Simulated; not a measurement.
# ErN, r2SCAN +U: a self-consistent calculation at fixed positions

Program: an electronic-structure code (development build), plane waves with its own PAW datasets. The cell is a known structure type with other elements put in, at an estimated volume. It was generated, and needn't be a real material.

## Input

Lengths are in Å, energies in eV and positions fractional. Keys for the starting density, mixing and convergence are left out.

```yaml
crystal:
  lattice:
    - [0.0, 2.3724602, 2.3724602]
    - [2.3724602, 0.0, 2.3724602]
    - [2.3724602, 2.3724602, 0.0]
  atoms:
    - { symbol: Er, position: [0.0, 0.0, 0.0], spin: 3.0 }
    - { symbol: "N", position: [0.5, 0.5, 0.5] }
kpoints:
  mp_grid: { grid: [7, 7, 7], shift: [0.0, 0.0, 0.0] }
magnetization:
  spin_polarized: true
scf:
  occupations: { method: fermi_dirac }
hamiltonian:
  pseudopotentials: { kind: paw }
  xc: r2scan
  hubbard:
    projectors: all-electron-ortho-atomic
    sites: [{ species: Er, l: f, u_eff: 3.35 }]
basis:
  ecutwfc: 500
```

## Result

- Free energy: -12488.2167 eV per cell, -6244.1083 eV per atom (its zero depends on the PAW datasets)
- Energy extrapolated to zero smearing: -12488.2151 eV per cell
- Valence electrons: 27
- k-points at the start of the run: 172 (the crystal's symmetry wasn't imposed)
- Spin: collinear
- Total spin moment of the cell: about 3.0 μB

Electrons near each atom are the smooth valence density's integral over a sphere (radii in Å: Er 1.40, N 1.02). The spheres may overlap, only waves up to 11 Å⁻¹ are summed, and the values aren't ionic charges. The spin moments are the program's own, from other spheres that don't overlap.

| Atom | Electrons | Spin moment, μB |
|---|---|---|
| Er 1 | 20.12 | 2.99 |
| N 2 | 4.96 | -0.04 |

Eigenvalues of the Hubbard occupation matrices (spin up; spin down):

- Er 1 4f: 1.00 1.00 1.00 1.00 1.00 1.00 1.00; 0.01 0.01 0.01 1.00 1.00 1.00 1.00

Long-wave Fourier components of the smooth valence density, as its integral over the cell times exp(-iG·r), in electrons:

| h k l | d, Å | Re | Im |
|---|---|---|---|
| 0 0 1 | 2.740 | 10.3 | 0.00 |
| 0 1 0 | 2.740 | 10.3 | 0.00 |
| 1 0 0 | 2.740 | 10.3 | 0.00 |
| 1 1 1 | 2.740 | 10.3 | 0.00 |
| 0 1 1 | 2.373 | 14.8 | 0.00 |
| 1 0 1 | 2.373 | 14.8 | 0.00 |
| 1 1 0 | 2.373 | 14.8 | 0.00 |
| 0 1 -1 | 1.678 | 9.31 | 0.00 |
| 1 0 -1 | 1.678 | 9.30 | 0.00 |
| 1 1 2 | 1.678 | 9.30 | 0.00 |
| 1 2 1 | 1.678 | 9.31 | 0.00 |
| 1 -1 0 | 1.678 | 9.31 | 0.00 |
| 2 1 1 | 1.678 | 9.30 | 0.00 |
| 0 1 2 | 1.431 | 5.16 | 0.00 |

This state isn't known to be the ground state. An open f shell has many self-consistent states, and a run often ends in a higher one.
